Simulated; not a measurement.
# O2Cl2Ti2, r2SCAN +U: a self-consistent calculation at fixed positions

Program: an electronic-structure code (development build), plane waves with its own PAW datasets. The cell matches entry 1534961 of the Crystallography Open Database, at 1.048 times its volume per atom.

## Input

Lengths are in Å, energies in eV and positions fractional. Keys for the starting density, mixing and convergence are left out.

```yaml
crystal:
  lattice:
    - [3.84549482, 0.0, 0.0]
    - [0.0, 3.41381619, 0.0]
    - [0.0, 0.0, 8.17142257]
  atoms:
    - { symbol: O, position: [0.75, 0.75, 0.9446] }
    - { symbol: O, position: [0.25, 0.25, 0.0554] }
    - { symbol: Cl, position: [0.25, 0.25, 0.66804] }
    - { symbol: Cl, position: [0.75, 0.75, 0.33196] }
    - { symbol: Ti, position: [0.25, 0.75, 0.88068] }
    - { symbol: Ti, position: [0.75, 0.25, 0.11932] }
kpoints:
  mp_grid: { grid: [5, 5, 3], shift: [0.5, 0.5, 0.0] }
magnetization:
  spin_polarized: true
scf:
  occupations: { method: cold, width: 0.0809 }
hamiltonian:
  pseudopotentials: { kind: paw }
  xc: r2scan
  hubbard:
    projectors: all-electron-ortho-atomic
    sites: [{ species: Ti, l: d, u_eff: 1.12 }]
basis:
  ecutwfc: 500
```

## Result

- Free energy: -8322.1043 eV per cell, -1387.0174 eV per atom (its zero depends on the PAW datasets)
- Energy extrapolated to zero smearing: -8322.1043 eV per cell
- Valence electrons: 50
- k-points at the start of the run: 18
- Spin: collinear
- Total spin moment of the cell: about 2.0 μB

Electrons near each atom are the smooth valence density's integral over a sphere (radii in Å: O 0.95, Cl 1.28, Ti 1.40). The spheres may overlap, only waves up to 11 Å⁻¹ are summed, and the values aren't ionic charges. The spin moments are the program's own, from other spheres that don't overlap.

| Atom | Electrons | Spin moment, μB |
|---|---|---|
| O 1 | 5.78 | -0.01 |
| O 2 | 5.78 | -0.01 |
| Cl 3 | 6.27 | 0.01 |
| Cl 4 | 6.27 | 0.01 |
| Ti 5 | 11.09 | 0.71 |
| Ti 6 | 11.09 | 0.71 |

Long-wave Fourier components of the smooth valence density, as its integral over the cell times exp(-iG·r), in electrons:

| h k l | d, Å | Re | Im |
|---|---|---|---|
| 0 0 1 | 8.171 | 20.5 | 0.00 |
| 0 0 2 | 4.086 | 4.22 | 0.00 |
| 1 0 1 | 3.479 | 14.9 | 0.00 |
| 1 0 -1 | 3.479 | -14.9 | 0.00 |
| 0 1 1 | 3.150 | -6.67 | 0.00 |
| 0 1 -1 | 3.150 | 6.67 | 0.00 |
| 1 0 2 | 2.800 | 2.79 | 0.00 |
| 1 0 -2 | 2.800 | -2.79 | 0.00 |
| 0 0 3 | 2.724 | 2.01 | 0.00 |
| 0 1 2 | 2.620 | -22.8 | 0.00 |
| 0 1 -2 | 2.620 | 22.8 | 0.00 |
| 1 1 0 | 2.553 | -0.73 | 0.00 |
| 1 -1 0 | 2.553 | 0.73 | 0.00 |
| 1 1 1 | 2.437 | 3.93 | 0.00 |

This state isn't known to be the ground state.
